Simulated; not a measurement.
# Pd3ScB, PBE: a self-consistent calculation at fixed positions

Program: an electronic-structure code (development build), plane waves with its own PAW datasets. The cell is a known structure type with other elements put in, then strained and with its atoms displaced. It was generated, and needn't be a real material.

## Input

Lengths are in Å, energies in eV and positions fractional. Keys for the starting density, mixing and convergence are left out.

```yaml
crystal:
  lattice:
    - [3.936622, 0.009524, 0.089343]
    - [0.009524, 4.115076, -0.022682]
    - [0.089343, -0.022682, 4.105594]
  atoms:
    - { symbol: Pd, position: [0.024794, 0.535664, 0.494029] }
    - { symbol: Pd, position: [0.497466, 0.046055, 0.482011] }
    - { symbol: Pd, position: [0.519941, 0.530503, 0.936233] }
    - { symbol: Sc, position: [0.021364, 0.012006, 0.009518] }
    - { symbol: B, position: [0.487766, 0.553767, 0.459053] }
kpoints:
  mp_grid: { grid: [5, 5, 5], shift: [0.0, 0.0, 0.0] }
magnetization:
  spin_polarized: false
scf:
  occupations: { method: fermi_dirac }
  lower_state_search: "off"
hamiltonian:
  pseudopotentials: { kind: paw }
  xc: pbe
basis:
  ecutwfc: 420
```

## Result

- Free energy: -23211.8297 eV per cell, -4642.3659 eV per atom (its zero depends on the PAW datasets)
- Energy extrapolated to zero smearing: -23211.7721 eV per cell
- Valence electrons: 68
- k-points at the start of the run: 63
- Spin: not polarised

Electrons near each atom are the smooth valence density's integral over a sphere (radii in Å: Pd 1.40, Sc 1.40, B 1.15). The spheres may overlap, only waves up to 11 Å⁻¹ are summed, and the values aren't ionic charges.

| Atom | Electrons |
|---|---|
| Pd 1 | 17.92 |
| Pd 2 | 17.75 |
| Pd 3 | 17.78 |
| Sc 4 | 9.60 |
| B 5 | 3.85 |

Long-wave Fourier components of the smooth valence density, as its integral over the cell times exp(-iG·r), in electrons:

| h k l | d, Å | Re | Im |
|---|---|---|---|
| 0 1 0 | 4.115 | -8.11 | 1.87 |
| 0 0 1 | 4.102 | -9.18 | 2.41 |
| 1 0 0 | 3.934 | -8.19 | -1.84 |
| 0 1 -1 | 2.922 | -1.74 | 7.06 |
| 1 0 1 | 2.905 | -3.73 | -1.01 |
| 0 1 1 | 2.889 | -3.80 | -3.39 |
| 1 1 0 | 2.851 | -3.43 | 2.12 |
| 1 -1 0 | 2.836 | -3.52 | -3.19 |
| 1 0 -1 | 2.778 | -2.26 | 5.91 |
| 1 -1 1 | 2.378 | 30.2 | 7.77 |
| 1 1 1 | 2.368 | 30.9 | -5.12 |
| 1 1 -1 | 2.315 | 27.3 | -13.3 |
| 1 -1 -1 | 2.291 | 29.9 | -1.13 |
| 0 2 0 | 2.057 | 25.1 | -11.4 |

This state isn't known to be the ground state.
